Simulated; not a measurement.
# CRh2B2La, PBE: a self-consistent calculation at fixed positions

Program: an electronic-structure code (development build), plane waves with its own PAW datasets. The cell is a known structure type with other elements put in, then strained and with its atoms displaced. It was generated, and needn't be a real material.

## Input

Lengths are in Å, energies in eV and positions fractional. Keys for the starting density, mixing and convergence are left out.

```yaml
crystal:
  lattice:
    - [-0.000465, 3.898079, -0.000148]
    - [3.898627, -0.000465, -0.000294]
    - [1.94947, 1.949002, -5.161506]
  atoms:
    - { symbol: C, position: [0.995308, 0.010508, 0.002647] }
    - { symbol: Rh, position: [0.746746, 0.235766, 0.516913] }
    - { symbol: Rh, position: [0.248316, 0.767087, 0.495328] }
    - { symbol: B, position: [0.164593, 0.160982, 0.699868] }
    - { symbol: B, position: [0.81049, 0.870411, 0.286222] }
    - { symbol: La, position: [0.493259, 0.530689, 0.988185] }
kpoints:
  mp_grid: { grid: [5, 5, 4], shift: [0.0, 0.0, 0.5] }
magnetization:
  spin_polarized: false
scf:
  occupations: { method: fermi_dirac }
  lower_state_search: "off"
hamiltonian:
  pseudopotentials: { kind: paw }
  xc: pbe
basis:
  ecutwfc: 420
```

## Result

- Free energy: -19621.9591 eV per cell, -3270.3265 eV per atom (its zero depends on the PAW datasets)
- Energy extrapolated to zero smearing: -19621.9197 eV per cell
- Valence electrons: 55
- k-points at the start of the run: 50
- Spin: not polarised

Electrons near each atom are the smooth valence density's integral over a sphere (radii in Å: C 1.06, Rh 1.40, B 1.15, La 1.40). The spheres may overlap, only waves up to 11 Å⁻¹ are summed, and the values aren't ionic charges.

| Atom | Electrons |
|---|---|
| C 1 | 4.13 |
| Rh 2 | 16.58 |
| Rh 3 | 16.59 |
| B 4 | 3.31 |
| B 5 | 3.38 |
| La 6 | 8.26 |

Long-wave Fourier components of the smooth valence density, as its integral over the cell times exp(-iG·r), in electrons:

| h k l | d, Å | Re | Im |
|---|---|---|---|
| 0 0 1 | 5.161 | -19.1 | 1.56 |
| 0 1 1 | 3.647 | -1.12 | 0.32 |
| 0 1 0 | 3.647 | 2.18 | 0.62 |
| 1 0 1 | 3.647 | -1.37 | -0.25 |
| 1 0 0 | 3.647 | -1.10 | -0.02 |
| 1 -1 0 | 2.757 | -11.9 | 0.98 |
| 1 1 1 | 2.756 | -11.9 | 0.32 |
| 0 0 2 | 2.581 | 21.5 | -1.25 |
| 0 1 2 | 2.580 | -3.59 | -0.02 |
| 1 0 2 | 2.580 | -0.20 | -1.03 |
| 0 1 -1 | 2.580 | -5.82 | 0.89 |
| 1 0 -1 | 2.579 | -1.61 | 0.22 |
| 1 -1 -1 | 2.432 | 20.9 | 1.60 |
| 1 -1 1 | 2.432 | 21.3 | 0.62 |

This state isn't known to be the ground state.
